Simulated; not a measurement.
# ZnO6, PBE: a self-consistent calculation at fixed positions

Program: an electronic-structure code (development build), plane waves with its own PAW datasets. The system is an isolated atom, molecule or cluster in a periodic box.

## Input

Lengths are in Å, energies in eV and positions fractional. Keys for the starting density, mixing and convergence are left out.

```yaml
crystal:
  lattice:
    - [11.681553, 0.0, 0.0]
    - [0.0, 12.064499, 0.0]
    - [0.0, 0.0, 11.531734]
  atoms:
    - { symbol: Zn, position: [0.495129404, 0.495647986, 0.491637033] }
    - { symbol: O, position: [0.433636268, 0.483879531, 0.38285814] }
    - { symbol: O, position: [0.489580113, 0.63404877, 0.478749436] }
    - { symbol: O, position: [0.56106786, 0.517044655, 0.61714186] }
    - { symbol: O, position: [0.499832455, 0.36595123, 0.513675141] }
    - { symbol: O, position: [0.622052106, 0.48925504, 0.417512483] }
    - { symbol: O, position: [0.377947894, 0.506466777, 0.574255127] }
kpoints:
  mp_grid: { grid: [1, 1, 1], shift: [0.0, 0.0, 0.0] }
magnetization:
  spin_polarized: false
scf:
  occupations: { method: fermi_dirac }
  lower_state_search: "off"
hamiltonian:
  pseudopotentials: { kind: paw }
  xc: pbe
basis:
  ecutwfc: 420
```

## Result

- Free energy: -6691.9777 eV per cell, -955.9968 eV per atom (its zero depends on the PAW datasets)
- Energy extrapolated to zero smearing: -6691.9452 eV per cell
- Valence electrons: 48
- k-points at the start of the run: 1
- Spin: not polarised

Electrons near each atom are the smooth valence density's integral over a sphere (radii in Å: Zn 1.40, O 0.95). The spheres may overlap, only waves up to 11 Å⁻¹ are summed, and the values aren't ionic charges.

| Atom | Electrons |
|---|---|
| Zn 1 | 17.56 |
| O 2 | 5.64 |
| O 3 | 5.34 |
| O 4 | 5.36 |
| O 5 | 5.45 |
| O 6 | 5.32 |
| O 7 | 5.34 |

Long-wave Fourier components of the smooth valence density, as its integral over the cell times exp(-iG·r), in electrons:

| h k l | d, Å | Re | Im |
|---|---|---|---|
| 0 1 0 | 12.065 | -42.8 | -0.44 |
| 1 0 0 | 11.682 | -42.5 | -0.91 |
| 0 0 1 | 11.532 | -42.2 | -1.16 |
| 1 1 0 | 8.392 | 37.8 | 1.16 |
| 1 -1 0 | 8.392 | 37.3 | 0.38 |
| 0 1 1 | 8.336 | 37.1 | 1.47 |
| 0 1 -1 | 8.336 | 37.4 | -0.60 |
| 1 0 1 | 8.207 | 38.2 | 1.94 |
| 1 0 -1 | 8.207 | 36.9 | -0.06 |
| 1 1 1 | 6.786 | -33.8 | -2.17 |
| 1 1 -1 | 6.786 | -32.5 | -0.22 |
| 1 -1 1 | 6.786 | -33.3 | -1.20 |
| 1 -1 -1 | 6.786 | -31.8 | 0.39 |
| 0 2 0 | 6.032 | 30.9 | 0.82 |

This state isn't known to be the ground state.
